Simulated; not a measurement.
# Y2Cs2Cd2Se6, r2SCAN: a self-consistent calculation at fixed positions

Program: an electronic-structure code (development build), plane waves with its own PAW datasets. The cell is a known structure type with other elements put in, at an estimated volume, with no exact symmetry. It was generated, and needn't be a real material.

## Input

Lengths are in Å, energies in eV and positions fractional. Keys for the starting density, mixing and convergence are left out.

```yaml
crystal:
  lattice:
    - [4.30803758, -0.03899273, 0.04502303]
    - [2.2261658, -8.01936853, 0.06136791]
    - [-0.11738668, 0.05475361, -11.04912738]
  atoms:
    - { symbol: "Y", position: [0.019745, 0.95379, 0.014982] }
    - { symbol: "Y", position: [0.989302, 0.017127, 0.473898] }
    - { symbol: Cs, position: [0.760633, 0.515539, 0.718011] }
    - { symbol: Cs, position: [0.292394, 0.456204, 0.250453] }
    - { symbol: Cd, position: [0.450425, 0.117816, 0.722874] }
    - { symbol: Cd, position: [0.56116, 0.889771, 0.270654] }
    - { symbol: Se, position: [0.476305, 0.244866, 0.948786] }
    - { symbol: Se, position: [0.613494, 0.734639, 0.454328] }
    - { symbol: Se, position: [0.608728, 0.759537, 0.054576] }
    - { symbol: Se, position: [0.429631, 0.217572, 0.548599] }
    - { symbol: Se, position: [0.117255, 0.875726, 0.727683] }
    - { symbol: Se, position: [0.860438, 0.106809, 0.23588] }
kpoints:
  mp_grid: { grid: [4, 3, 2], shift: [0.0, 0.5, 0.5] }
magnetization:
  spin_polarized: false
scf:
  occupations: { method: fermi_dirac, width: 0.0354 }
  lower_state_search: "off"
hamiltonian:
  pseudopotentials: { kind: paw }
  xc: r2scan
basis:
  ecutwfc: 500
```

## Result

- Free energy: -68511.9949 eV per cell, -5709.3329 eV per atom (its zero depends on the PAW datasets)
- Energy extrapolated to zero smearing: -68511.9949 eV per cell
- Valence electrons: 176
- k-points at the start of the run: 12
- Spin: not polarised

Electrons near each atom are the smooth valence density's integral over a sphere (radii in Å: Y 1.40, Cs 1.40, Cd 1.40, Se 1.40). The spheres may overlap, only waves up to 11 Å⁻¹ are summed, and the values aren't ionic charges.

| Atom | Electrons |
|---|---|
| Y 1 | 8.78 |
| Y 2 | 8.80 |
| Cs 3 | 6.69 |
| Cs 4 | 6.69 |
| Cd 5 | 19.07 |
| Cd 6 | 18.94 |
| Se 7 | 14.99 |
| Se 8 | 15.11 |
| Se 9 | 15.21 |
| Se 10 | 15.60 |
| Se 11 | 15.03 |
| Se 12 | 15.22 |

Long-wave Fourier components of the smooth valence density, as its integral over the cell times exp(-iG·r), in electrons:

| h k l | d, Å | Re | Im |
|---|---|---|---|
| 0 0 1 | 11.047 | -8.38 | -2.90 |
| 0 1 0 | 7.999 | 57.7 | 1.20 |
| 0 1 -1 | 6.508 | -23.3 | 3.94 |
| 0 1 1 | 6.449 | 16.1 | -1.83 |
| 0 0 2 | 5.524 | -10.7 | -9.87 |
| 0 1 -2 | 4.566 | -14.6 | 6.47 |
| 0 1 2 | 4.525 | -19.7 | -3.10 |
| 1 1 0 | 4.178 | -17.4 | 9.03 |
| 1 0 0 | 4.140 | -43.6 | 11.3 |
| 0 2 0 | 3.999 | -21.6 | -2.81 |
| 1 1 -1 | 3.937 | 20.9 | 4.64 |
| 1 0 -1 | 3.900 | -24.3 | 3.61 |
| 1 1 1 | 3.878 | -5.32 | 5.65 |
| 1 0 1 | 3.854 | 29.6 | 2.31 |

This state isn't known to be the ground state.
